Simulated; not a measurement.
# I6Tl2Pb2, PBE: a self-consistent calculation at fixed positions

Program: an electronic-structure code (development build), plane waves with its own PAW datasets. The cell is strained, with displaced atoms. It was generated, and needn't be a real material.

## Input

Lengths are in Å, energies in eV and positions fractional. Keys for the starting density, mixing and convergence are left out.

```yaml
crystal:
  lattice:
    - [4.455163, -0.079355, -0.000511]
    - [2.355278, -7.376032, -0.033171]
    - [0.001309, -0.05244, -11.837615]
  atoms:
    - { symbol: I, position: [0.960727, 0.208764, 0.730292] }
    - { symbol: I, position: [0.063319, 0.852084, 0.259005] }
    - { symbol: Tl, position: [0.167285, 0.514643, 0.723916] }
    - { symbol: Tl, position: [0.707019, 0.537534, 0.233898] }
    - { symbol: I, position: [0.707244, 0.681848, 0.96922] }
    - { symbol: I, position: [0.368094, 0.288415, 0.466861] }
    - { symbol: I, position: [0.334036, 0.268857, 0.058065] }
    - { symbol: I, position: [0.570409, 0.654418, 0.541682] }
    - { symbol: Pb, position: [0.05457, 0.98481, 0.015668] }
    - { symbol: Pb, position: [0.041988, 0.036942, 0.50778] }
kpoints:
  mp_grid: { grid: [4, 3, 2], shift: [0.0, 0.0, 0.0] }
magnetization:
  spin_polarized: false
scf:
  occupations: { method: fermi_dirac }
  lower_state_search: "off"
hamiltonian:
  pseudopotentials: { kind: paw }
  xc: pbe
basis:
  ecutwfc: 420
```

## Result

- Free energy: -91783.0857 eV per cell, -9178.3086 eV per atom (its zero depends on the PAW datasets)
- Energy extrapolated to zero smearing: -91783.0857 eV per cell
- Valence electrons: 156
- k-points at the start of the run: 14
- Spin: not polarised

Electrons near each atom are the smooth valence density's integral over a sphere (radii in Å: I 1.40, Tl 1.40, Pb 1.40). The spheres may overlap, only waves up to 11 Å⁻¹ are summed, and the values aren't ionic charges.

| Atom | Electrons |
|---|---|
| I 1 | 15.17 |
| I 2 | 15.12 |
| Tl 3 | 11.25 |
| Tl 4 | 11.17 |
| I 5 | 15.11 |
| I 6 | 15.16 |
| I 7 | 15.12 |
| I 8 | 15.12 |
| Pb 9 | 11.89 |
| Pb 10 | 11.97 |

Long-wave Fourier components of the smooth valence density, as the integral over the cell of the density times exp(-iG·r), in electrons:

| h k l | d, Å | Re | Im |
|---|---|---|---|
| 0 0 1 | 11.837 | -4.23 | -2.66 |
| 0 1 0 | 7.333 | -5.84 | -3.95 |
| 0 1 1 | 6.259 | 17.7 | -1.20 |
| 0 1 -1 | 6.209 | -10.0 | 14.5 |
| 0 0 2 | 5.919 | 23.8 | -16.6 |
| 0 1 2 | 4.626 | 4.82 | 0.09 |
| 0 1 -2 | 4.586 | 17.5 | -6.86 |
| 1 1 0 | 4.303 | 6.72 | -15.2 |
| 1 0 0 | 4.220 | 14.8 | -9.44 |
| 1 1 1 | 4.048 | -3.88 | -3.53 |
| 1 1 -1 | 4.041 | -23.7 | 7.38 |
| 1 0 -1 | 3.978 | 7.95 | -0.31 |
| 1 0 1 | 3.972 | 5.20 | 14.0 |
| 0 0 3 | 3.946 | 5.03 | -2.73 |

This state isn't known to be the ground state.
